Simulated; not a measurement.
# CH4, r2SCAN: a self-consistent calculation at fixed positions

Program: an electronic-structure code (development build), plane waves with its own PAW datasets. The system is an isolated atom, molecule or cluster in a periodic box.

## Input

Lengths are in Å, energies in eV and positions fractional. Keys for the starting density, mixing and convergence are left out.

```yaml
crystal:
  lattice:
    - [10.637501, 0.0, 0.0]
    - [0.0, 11.253311, 0.0]
    - [0.0, 0.0, 10.675105]
  atoms:
    - { symbol: C, position: [0.47374143, 0.506494686, 0.51884768], spin: 1.0 }
    - { symbol: H, position: [0.436631211, 0.572609839, 0.571017177], spin: 0.0 }
    - { symbol: H, position: [0.422679083, 0.427390161, 0.546266142], spin: 0.0 }
    - { symbol: H, position: [0.577320917, 0.487535319, 0.545328873], spin: 0.0 }
    - { symbol: H, position: [0.465653718, 0.524890435, 0.428982823], spin: 0.0 }
kpoints:
  mp_grid: { grid: [1, 1, 1], shift: [0.0, 0.0, 0.0] }
magnetization:
  spin_polarized: true
scf:
  occupations: { method: gaussian, width: 0.0188 }
hamiltonian:
  pseudopotentials: { kind: paw }
  xc: r2scan
basis:
  ecutwfc: 500
total_charge: 1
```

## Result

- Free energy: -304.5545 eV per cell, -60.9109 eV per atom (its zero depends on the PAW datasets)
- Energy extrapolated to zero smearing: -304.5545 eV per cell
- Valence electrons: 7
- k-points at the start of the run: 1
- Spin: collinear
- Total spin moment of the cell: about 1.0 μB

Electrons near each atom are the smooth valence density's integral over a sphere (radii in Å: C 1.06, H 0.66). The spheres may overlap, only waves up to 11 Å⁻¹ are summed, and the values aren't ionic charges. The spin moments are the program's own, from other spheres that don't overlap.

| Atom | Electrons | Spin moment, μB |
|---|---|---|
| C 1 | 4.54 | 0.09 |
| H 2 | 0.95 | 0.01 |
| H 3 | 0.74 | 0.13 |
| H 4 | 0.64 | 0.16 |
| H 5 | 0.99 | 0.01 |

Long-wave Fourier components of the smooth valence density, as its integral over the cell times exp(-iG·r), in electrons:

| h k l | d, Å | Re | Im |
|---|---|---|---|
| 0 1 0 | 11.253 | -6.63 | 0.26 |
| 0 0 1 | 10.675 | -6.53 | 0.83 |
| 1 0 0 | 10.637 | -6.50 | -1.12 |
| 0 1 1 | 7.745 | 6.18 | -0.99 |
| 0 1 -1 | 7.745 | 6.19 | 0.54 |
| 1 1 0 | 7.730 | 6.25 | 0.77 |
| 1 -1 0 | 7.730 | 6.07 | 1.28 |
| 1 0 1 | 7.535 | 6.22 | 0.28 |
| 1 0 -1 | 7.535 | 5.92 | 1.77 |
| 1 1 1 | 6.261 | -5.96 | -0.02 |
| 1 1 -1 | 6.261 | -5.71 | -1.42 |
| 1 -1 1 | 6.261 | -5.81 | -0.51 |
| 1 -1 -1 | 6.261 | -5.54 | -1.84 |
| 0 2 0 | 5.627 | 5.62 | -0.47 |

This state isn't known to be the ground state.
